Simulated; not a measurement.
# CsYb, a composed functional: a self-consistent calculation at fixed positions

Program: an electronic-structure code (development build), plane waves with its own PAW datasets. The system is an isolated atom, molecule or cluster in a periodic box.

## Input

Lengths are in Å, energies in eV and positions fractional. Keys for the starting density, mixing and convergence are left out.

```yaml
crystal:
  lattice:
    - [10.319343, 0.0, 0.0]
    - [0.0, 12.693631, 0.0]
    - [0.0, 0.0, 10.316587]
  atoms:
    - { symbol: Cs, position: [0.299498, 0.729588, 0.117505] }
    - { symbol: Yb, position: [0.416029, 0.384945, 0.116328] }
kpoints:
  mp_grid: { grid: [1, 1, 1], shift: [0.0, 0.0, 0.0] }
magnetization:
  spin_polarized: false
scf:
  occupations: { method: fermi_dirac }
  lower_state_search: "off"
hamiltonian:
  pseudopotentials: { kind: paw }
  xc: { exchange: slater, correlation: lyp }
basis:
  ecutwfc: 420
```

## Result

- Free energy: -18902.1215 eV per cell, -9451.0607 eV per atom (its zero depends on the PAW datasets)
- Energy extrapolated to zero smearing: -18902.0503 eV per cell
- Valence electrons: 33
- k-points at the start of the run: 1
- Spin: not polarised

Electrons near each atom are the smooth valence density's integral over a sphere (radii in Å: Cs 1.40, Yb 1.40). The spheres may overlap, only waves up to 11 Å⁻¹ are summed, and the values aren't ionic charges.

| Atom | Electrons |
|---|---|
| Cs 1 | 6.62 |
| Yb 2 | 21.97 |

Long-wave Fourier components of the smooth valence density, as its integral over the cell times exp(-iG·r), in electrons:

| h k l | d, Å | Re | Im |
|---|---|---|---|
| 0 1 0 | 12.694 | -18.6 | -7.17 |
| 1 0 0 | 10.319 | -22.2 | -19.1 |
| 0 0 1 | 10.317 | 22.9 | -20.6 |
| 1 1 0 | 8.007 | 14.3 | 19.9 |
| 1 -1 0 | 8.007 | 15.3 | -1.14 |
| 0 1 1 | 8.006 | -18.1 | 6.25 |
| 0 1 -1 | 8.006 | -8.25 | -17.4 |
| 1 0 1 | 7.296 | -27.7 | 0.92 |
| 1 0 -1 | 7.296 | -3.83 | -27.4 |
| 0 2 0 | 6.347 | -3.73 | 19.6 |
| 1 1 1 | 6.325 | 22.7 | 5.38 |
| 1 1 -1 | 6.325 | -2.93 | 23.2 |
| 1 -1 1 | 6.325 | 10.4 | -11.0 |
| 1 -1 -1 | 6.325 | 12.1 | 9.07 |

This state isn't known to be the ground state.
